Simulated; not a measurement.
# Ba2Rh2S4, PBE: a self-consistent calculation at fixed positions

Program: an electronic-structure code (development build), plane waves with its own PAW datasets. The cell is a known structure type with other elements put in, then strained and with its atoms displaced. It was generated, and needn't be a real material.

## Input

Lengths are in Å, energies in eV and positions fractional. Keys for the starting density, mixing and convergence are left out.

```yaml
crystal:
  lattice:
    - [4.18998, -0.107546, 0.052171]
    - [-0.12102, 4.962105, 0.009117]
    - [0.115629, 0.017956, 9.81067]
  atoms:
    - { symbol: Ba, position: [0.227718, 0.744253, 0.314954] }
    - { symbol: Ba, position: [0.754107, 0.240735, 0.680548] }
    - { symbol: Rh, position: [0.746209, 0.246915, 0.084218] }
    - { symbol: Rh, position: [0.292334, 0.761943, 0.905741] }
    - { symbol: S, position: [0.753221, 0.739416, 0.056557] }
    - { symbol: S, position: [0.264115, 0.270557, 0.941523] }
    - { symbol: S, position: [0.739883, 0.263954, 0.35902] }
    - { symbol: S, position: [0.257816, 0.770238, 0.663811] }
kpoints:
  mp_grid: { grid: [4, 4, 2], shift: [0.5, 0.0, 0.5] }
magnetization:
  spin_polarized: false
scf:
  occupations: { method: fermi_dirac }
  lower_state_search: "off"
hamiltonian:
  pseudopotentials: { kind: paw }
  xc: pbe
basis:
  ecutwfc: 420
```

## Result

- Free energy: -28321.4552 eV per cell, -3540.1819 eV per atom (its zero depends on the PAW datasets)
- Energy extrapolated to zero smearing: -28321.3618 eV per cell
- Valence electrons: 78
- k-points at the start of the run: 16
- Spin: not polarised

Electrons near each atom are the smooth valence density's integral over a sphere (radii in Å: Ba 1.40, Rh 1.40, S 1.32). The spheres may overlap, only waves up to 11 Å⁻¹ are summed, and the values aren't ionic charges.

| Atom | Electrons |
|---|---|
| Ba 1 | 7.34 |
| Ba 2 | 7.36 |
| Rh 3 | 16.04 |
| Rh 4 | 16.12 |
| S 5 | 5.31 |
| S 6 | 5.31 |
| S 7 | 5.26 |
| S 8 | 5.34 |

Long-wave Fourier components of the smooth valence density, as its integral over the cell times exp(-iG·r), in electrons:

| h k l | d, Å | Re | Im |
|---|---|---|---|
| 0 0 1 | 9.808 | 24.1 | 1.29 |
| 0 1 0 | 4.957 | 0.79 | -0.08 |
| 0 0 2 | 4.904 | 7.39 | 1.07 |
| 0 1 1 | 4.433 | -7.69 | 1.84 |
| 0 1 -1 | 4.416 | 8.13 | -1.36 |
| 1 0 0 | 4.185 | -3.62 | 0.58 |
| 1 0 1 | 3.884 | 9.54 | -2.12 |
| 1 0 -1 | 3.816 | -16.1 | 2.58 |
| 0 1 2 | 3.494 | -17.6 | -2.91 |
| 0 1 -2 | 3.478 | 17.1 | -1.90 |
| 1 -1 0 | 3.280 | -30.7 | 1.19 |
| 0 0 3 | 3.269 | 13.6 | -1.16 |
| 1 0 2 | 3.223 | 22.2 | -0.02 |
| 1 0 -2 | 3.146 | -25.1 | 4.81 |

This state isn't known to be the ground state.
